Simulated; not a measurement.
# Ag2Tb2, PBE: a self-consistent calculation at fixed positions

Program: an electronic-structure code (development build), plane waves with its own PAW datasets. The cell matches entry 1509552 of the Crystallography Open Database, at 0.973 times its volume per atom.

## Input

Lengths are in Å, energies in eV and positions fractional. Keys for the starting density, mixing and convergence are left out.

```yaml
crystal:
  lattice:
    - [3.59169991, 3.59169991, 0.0]
    - [3.59169991, -3.59169991, 0.0]
    - [0.0, 0.0, 3.59169991]
  atoms:
    - { symbol: Ag, position: [0.0, 0.0, 0.0], spin: 0.0 }
    - { symbol: Ag, position: [0.5, 0.5, 0.0], spin: 0.0 }
    - { symbol: Tb, position: [0.0, 0.5, 0.5], spin: 6.0 }
    - { symbol: Tb, position: [0.5, 0.0, 0.5], spin: -6.0 }
kpoints:
  mp_grid: { grid: [4, 4, 5], shift: [0.5, 0.5, 0.0] }
magnetization:
  spin_polarized: true
scf:
  occupations: { method: fermi_dirac, width: 0.106 }
hamiltonian:
  pseudopotentials: { kind: paw }
  xc: pbe
basis:
  ecutwfc: 420
```

## Result

- Free energy: -35069.9118 eV per cell, -8767.4779 eV per atom (its zero depends on the PAW datasets)
- Energy extrapolated to zero smearing: -35069.7001 eV per cell
- Valence electrons: 76
- k-points at the start of the run: 40 (the crystal's symmetry wasn't imposed)
- Spin: collinear
- Total spin moment of the cell: about 0.0 μB

Electrons near each atom are the smooth valence density's integral over a sphere (radii in Å: Ag 1.40, Tb 1.40). The spheres may overlap, only waves up to 11 Å⁻¹ are summed, and the values aren't ionic charges. The spin moments are the program's own, from other spheres that don't overlap.

| Atom | Electrons | Spin moment, μB |
|---|---|---|
| Ag 1 | 18.17 | 0.00 |
| Ag 2 | 18.17 | 0.00 |
| Tb 3 | 16.75 | 5.85 |
| Tb 4 | 16.75 | -5.85 |

Long-wave Fourier components of the smooth valence density, as its integral over the cell times exp(-iG·r), in electrons:

| h k l | d, Å | Re | Im |
|---|---|---|---|
| 0 0 1 | 3.592 | 2.30 | 0.00 |
| 1 1 0 | 3.592 | 2.29 | 0.00 |
| 1 -1 0 | 3.592 | 2.29 | 0.00 |
| 0 2 0 | 2.540 | 41.9 | 0.00 |
| 1 1 1 | 2.540 | 41.9 | 0.00 |
| 1 1 -1 | 2.540 | 41.9 | 0.00 |
| 1 -1 1 | 2.540 | 41.9 | 0.00 |
| 1 -1 -1 | 2.540 | 41.9 | 0.00 |
| 2 0 0 | 2.540 | 41.9 | 0.00 |
| 0 2 1 | 2.074 | 1.12 | 0.00 |
| 0 2 -1 | 2.074 | 1.12 | 0.00 |
| 2 0 1 | 2.074 | 1.14 | 0.00 |
| 2 0 -1 | 2.074 | 1.14 | 0.00 |
| 0 0 2 | 1.796 | 27.2 | 0.00 |

This state isn't known to be the ground state. An open f shell has many self-consistent states, and a run often ends in a higher one.
